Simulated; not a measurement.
# CdO3Tb, r2SCAN: a self-consistent calculation at fixed positions

Program: an electronic-structure code (development build), plane waves with its own PAW datasets. The cell is a known structure type with other elements put in, then strained and with its atoms displaced. It was generated, and needn't be a real material.

## Input

Lengths are in Å, energies in eV and positions fractional. Keys for the starting density, mixing and convergence are left out.

```yaml
crystal:
  lattice:
    - [3.06646, 3.072633, -0.058224]
    - [2.909448, -2.915807, 0.010996]
    - [0.033148, 0.048526, -4.19858]
  atoms:
    - { symbol: Cd, position: [0.999239, 0.994172, 0.988279] }
    - { symbol: O, position: [0.475257, 0.035492, 0.492811] }
    - { symbol: O, position: [0.976104, 0.51207, 0.506539] }
    - { symbol: O, position: [0.479636, 0.510207, 0.015527] }
    - { symbol: Tb, position: [0.463857, 0.538084, 0.498324] }
kpoints:
  mp_grid: { grid: [4, 5, 4], shift: [0.0, 0.0, 0.0] }
magnetization:
  spin_polarized: false
scf:
  occupations: { method: fermi_dirac }
hamiltonian:
  pseudopotentials: { kind: paw }
  xc: r2scan
basis:
  ecutwfc: 500
```

## Result

- Free energy: -19925.7220 eV per cell, -3985.1444 eV per atom (its zero depends on the PAW datasets)
- Energy extrapolated to zero smearing: -19925.6881 eV per cell
- Valence electrons: 57
- k-points at the start of the run: 42
- Spin: not polarised

Electrons near each atom are the smooth valence density's integral over a sphere (radii in Å: Cd 1.40, O 0.95, Tb 1.40). The spheres may overlap, only waves up to 11 Å⁻¹ are summed, and the values aren't ionic charges.

| Atom | Electrons |
|---|---|
| Cd 1 | 18.21 |
| O 2 | 5.68 |
| O 3 | 5.62 |
| O 4 | 5.65 |
| Tb 5 | 17.44 |

Long-wave Fourier components of the smooth valence density, as its integral over the cell times exp(-iG·r), in electrons:

| h k l | d, Å | Re | Im |
|---|---|---|---|
| 1 0 0 | 4.340 | -3.28 | -3.88 |
| 0 0 1 | 4.197 | -3.72 | 0.49 |
| 0 1 0 | 4.119 | -3.32 | 3.49 |
| 1 0 1 | 3.059 | 20.2 | 4.09 |
| 1 -1 0 | 2.991 | 19.4 | 2.90 |
| 1 1 0 | 2.985 | 20.3 | 0.66 |
| 1 0 -1 | 2.977 | 20.1 | 0.16 |
| 0 1 -1 | 2.948 | 19.9 | -2.42 |
| 0 1 1 | 2.932 | 19.8 | -0.12 |
| 1 -1 1 | 2.462 | 14.1 | -1.32 |
| 1 1 1 | 2.450 | 13.3 | 1.26 |
| 1 1 -1 | 2.416 | 13.1 | 0.47 |
| 1 -1 -1 | 2.410 | 13.6 | -2.08 |
| 2 0 0 | 2.170 | 27.5 | 6.66 |

This state isn't known to be the ground state.
